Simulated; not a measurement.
# Zn2Te2N4H8, r2SCAN: a self-consistent calculation at fixed positions

Program: an electronic-structure code (development build), plane waves with its own PAW datasets. The cell is a slab in vacuum. It was generated, and needn't be a real material.

## Input

Lengths are in Å, energies in eV and positions fractional. Keys for the starting density, mixing and convergence are left out.

```yaml
crystal:
  lattice:
    - [6.957458, 0.0, 0.0]
    - [0.088015, 7.361669, 0.0]
    - [0.0, 0.0, 20.40710448]
  atoms:
    - { symbol: Zn, position: [0.952714, 0.520345, 0.45052658] }
    - { symbol: Zn, position: [0.442948, 0.368216, 0.54994001] }
    - { symbol: Te, position: [0.323003, 0.597652, 0.45454548] }
    - { symbol: Te, position: [0.814928, 0.293339, 0.54681065] }
    - { symbol: "N", position: [0.82906, 0.778677, 0.46538703] }
    - { symbol: "N", position: [0.323163, 0.110176, 0.53666816] }
    - { symbol: H, position: [0.685249, 0.771121, 0.46063635] }
    - { symbol: H, position: [0.175155, 0.119903, 0.54063083] }
    - { symbol: H, position: [0.853835, 0.8215, 0.51275197] }
    - { symbol: H, position: [0.359747, 0.072553, 0.48707516] }
    - { symbol: "N", position: [0.900725, 0.923619, 0.41764109] }
    - { symbol: "N", position: [0.388282, 0.970762, 0.58285403] }
    - { symbol: H, position: [0.038255, 0.908514, 0.41652161] }
    - { symbol: H, position: [0.520632, 0.984065, 0.58347839] }
    - { symbol: H, position: [0.875615, 0.032453, 0.44848399] }
    - { symbol: H, position: [0.36581, 0.863303, 0.55316335] }
kpoints:
  mp_grid: { grid: [3, 3, 1], shift: [0.5, 0.5, 0.0] }
magnetization:
  spin_polarized: false
scf:
  occupations: { method: fermi_dirac }
  lower_state_search: "off"
hamiltonian:
  pseudopotentials: { kind: paw }
  xc: r2scan
efield:
  axis: 3
  dipole_correction: true
  amplitude: 0.099
basis:
  ecutwfc: 500
```

## Result

- Free energy: -22308.0429 eV per cell, -1394.2527 eV per atom (its zero depends on the PAW datasets)
- Energy extrapolated to zero smearing: -22308.0429 eV per cell
- Valence electrons: 84
- k-points at the start of the run: 5
- Spin: not polarised

Electrons near each atom are the smooth valence density's integral over a sphere (radii in Å: Zn 1.40, Te 1.40, N 1.02, H 0.66). The spheres may overlap, only waves up to 11 Å⁻¹ are summed, and the values aren't ionic charges.

| Atom | Electrons |
|---|---|
| Zn 1 | 11.07 |
| Zn 2 | 11.09 |
| Te 3 | 14.12 |
| Te 4 | 14.11 |
| N 5 | 5.40 |
| N 6 | 5.42 |
| H 7 | 0.98 |
| H 8 | 0.93 |
| H 9 | 0.94 |
| H 10 | 0.86 |
| N 11 | 5.38 |
| N 12 | 5.55 |
| H 13 | 1.08 |
| H 14 | 1.17 |
| H 15 | 0.95 |
| H 16 | 0.99 |

Long-wave Fourier components of the smooth valence density, as its integral over the cell times exp(-iG·r), in electrons:

| h k l | d, Å | Re | Im |
|---|---|---|---|
| 0 0 1 | 20.407 | -78.5 | 0.23 |
| 0 0 2 | 10.204 | 63.5 | -0.39 |
| 0 1 0 | 7.362 | -16.1 | -6.00 |
| 1 0 0 | 6.957 | -0.01 | -0.78 |
| 0 1 1 | 6.925 | 27.7 | 10.1 |
| 0 1 -1 | 6.925 | 4.27 | 1.73 |
| 0 0 3 | 6.802 | -42.5 | 0.43 |
| 1 0 1 | 6.585 | 0.03 | -7.63 |
| 1 0 -1 | 6.585 | 0.01 | 9.04 |
| 0 1 2 | 5.970 | -37.2 | -13.2 |
| 0 1 -2 | 5.970 | 6.06 | 2.15 |
| 1 0 2 | 5.748 | 0.27 | 14.3 |
| 1 0 -2 | 5.748 | -0.35 | -15.3 |
| 0 0 4 | 5.102 | 20.1 | -0.33 |

This state isn't known to be the ground state.
